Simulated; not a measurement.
# Tl2Ba3Br2O5, PBE: a self-consistent calculation at fixed positions

Program: an electronic-structure code (development build), plane waves with its own PAW datasets. The cell is a known structure type with other elements put in, then strained and with its atoms displaced. It was generated, and needn't be a real material.

## Input

Lengths are in Å, energies in eV and positions fractional. Keys for the starting density, mixing and convergence are left out.

```yaml
crystal:
  lattice:
    - [-0.006568, 4.495009, -0.003854]
    - [4.506085, -0.006568, 0.031169]
    - [2.158875, 2.255457, -13.042444]
  atoms:
    - { symbol: Tl, position: [0.577576, 0.596874, 0.828627] }
    - { symbol: Tl, position: [0.409279, 0.413607, 0.170452] }
    - { symbol: Ba, position: [0.990251, 0.977868, 0.996918] }
    - { symbol: Ba, position: [0.155134, 0.162511, 0.674008] }
    - { symbol: Ba, position: [0.818469, 0.82631, 0.329964] }
    - { symbol: Br, position: [0.708862, 0.711631, 0.577901] }
    - { symbol: Br, position: [0.292051, 0.288265, 0.422174] }
    - { symbol: O, position: [0.500551, 0.498632, 0.004129] }
    - { symbol: O, position: [0.593443, 0.095775, 0.82116] }
    - { symbol: O, position: [0.090248, 0.587231, 0.820082] }
    - { symbol: O, position: [0.398184, 0.909803, 0.179243] }
    - { symbol: O, position: [0.911016, 0.421372, 0.179816] }
kpoints:
  mp_grid: { grid: [4, 4, 2], shift: [0.0, 0.5, 0.5] }
magnetization:
  spin_polarized: false
scf:
  occupations: { method: fermi_dirac }
  lower_state_search: "off"
hamiltonian:
  pseudopotentials: { kind: paw }
  xc: pbe
basis:
  ecutwfc: 420
```

## Result

- Free energy: -49148.1357 eV per cell, -4095.6780 eV per atom (its zero depends on the PAW datasets)
- Energy extrapolated to zero smearing: -49148.1084 eV per cell
- Valence electrons: 100
- k-points at the start of the run: 16
- Spin: not polarised

Electrons near each atom are the smooth valence density's integral over a sphere (radii in Å: Tl 1.40, Ba 1.40, Br 1.40, O 0.95). The spheres may overlap, only waves up to 11 Å⁻¹ are summed, and the values aren't ionic charges.

| Atom | Electrons |
|---|---|
| Tl 1 | 11.30 |
| Tl 2 | 11.33 |
| Ba 3 | 7.27 |
| Ba 4 | 7.33 |
| Ba 5 | 7.33 |
| Br 6 | 6.13 |
| Br 7 | 6.13 |
| O 8 | 5.55 |
| O 9 | 5.54 |
| O 10 | 5.54 |
| O 11 | 5.52 |
| O 12 | 5.53 |

Long-wave Fourier components of the smooth valence density, as its integral over the cell times exp(-iG·r), in electrons:

| h k l | d, Å | Re | Im |
|---|---|---|---|
| 0 0 1 | 13.055 | 16.8 | 0.16 |
| 0 0 2 | 6.528 | -15.2 | 0.14 |
| 0 1 0 | 4.450 | -12.3 | 1.57 |
| 1 0 1 | 4.431 | -11.9 | 0.10 |
| 0 1 1 | 4.430 | -11.8 | 1.70 |
| 1 0 0 | 4.429 | -12.3 | -0.07 |
| 0 0 3 | 4.352 | -18.0 | -0.63 |
| 0 1 -1 | 4.024 | -3.94 | -0.10 |
| 1 0 2 | 3.997 | -4.53 | 0.24 |
| 1 0 -1 | 3.991 | -3.47 | -0.82 |
| 0 1 2 | 3.979 | -3.88 | 0.99 |
| 0 1 -2 | 3.435 | 10.4 | -0.30 |
| 1 0 3 | 3.410 | 9.71 | 2.00 |
| 1 0 -2 | 3.404 | 10.3 | 1.10 |

This state isn't known to be the ground state.
